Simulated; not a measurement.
# Zn4Ag2Au2, a composed functional: a self-consistent calculation at fixed positions

Program: an electronic-structure code (development build), plane waves with its own PAW datasets. The cell is a slab in vacuum. It was generated, and needn't be a real material.

## Input

Lengths are in Å, energies in eV and positions fractional. Keys for the starting density, mixing and convergence are left out.

```yaml
crystal:
  lattice:
    - [4.409631, 0.0, 0.0]
    - [-2.202478, 3.840537, 0.0]
    - [0.0, 0.0, 23.44274708]
  atoms:
    - { symbol: Zn, position: [0.16709, 0.68473, 0.36258549] }
    - { symbol: Zn, position: [0.616379, 0.366243, 0.5315231] }
    - { symbol: Zn, position: [0.964867, 0.054409, 0.44057036] }
    - { symbol: Zn, position: [0.324459, 0.825283, 0.60200056] }
    - { symbol: Ag, position: [0.289034, 0.681977, 0.50886086] }
    - { symbol: Ag, position: [0.612898, 0.345506, 0.63741451] }
    - { symbol: Au, position: [0.644493, 0.403728, 0.41801538] }
    - { symbol: Au, position: [0.80503, 0.931599, 0.55807947] }
kpoints:
  mp_grid: { grid: [5, 5, 1], shift: [0.5, 0.5, 0.0] }
magnetization:
  spin_polarized: false
scf:
  occupations: { method: fermi_dirac }
  lower_state_search: "off"
hamiltonian:
  pseudopotentials: { kind: paw }
  xc: { exchange: r2scan, correlation: pbe }
efield:
  axis: 3
  dipole_correction: true
basis:
  ecutwfc: 500
```

## Result

- Free energy: -54825.2261 eV per cell, -6853.1533 eV per atom (its zero depends on the PAW datasets)
- Energy extrapolated to zero smearing: -54825.1913 eV per cell
- Valence electrons: 124
- k-points at the start of the run: 13
- Spin: not polarised

Electrons near each atom are the smooth valence density's integral over a sphere (radii in Å: Zn 1.40, Ag 1.40, Au 1.40). The spheres may overlap, only waves up to 11 Å⁻¹ are summed, and the values aren't ionic charges.

| Atom | Electrons |
|---|---|
| Zn 1 | 11.03 |
| Zn 2 | 11.83 |
| Zn 3 | 11.25 |
| Zn 4 | 12.17 |
| Ag 5 | 18.56 |
| Ag 6 | 18.17 |
| Au 7 | 17.98 |
| Au 8 | 18.41 |

Long-wave Fourier components of the smooth valence density, as its integral over the cell times exp(-iG·r), in electrons:

| h k l | d, Å | Re | Im |
|---|---|---|---|
| 0 0 1 | 23.443 | -105 | 8.89 |
| 0 0 2 | 11.721 | 59.4 | -13.0 |
| 0 0 3 | 7.814 | -11.6 | 11.1 |
| 0 0 4 | 5.861 | -16.5 | -6.48 |
| 0 0 5 | 4.689 | 19.3 | 3.89 |
| 0 0 6 | 3.907 | -7.15 | -6.20 |
| 0 1 0 | 3.841 | -9.87 | 5.93 |
| 1 0 0 | 3.825 | -15.9 | 11.4 |
| 1 -1 0 | 3.823 | -13.2 | -14.9 |
| 0 1 1 | 3.790 | 10.5 | -1.81 |
| 0 1 -1 | 3.790 | 2.26 | -11.0 |
| 1 0 1 | 3.775 | 5.22 | -23.4 |
| 1 0 -1 | 3.775 | 19.6 | 3.54 |
| 1 -1 1 | 3.773 | 11.7 | 8.17 |

This state isn't known to be the ground state.
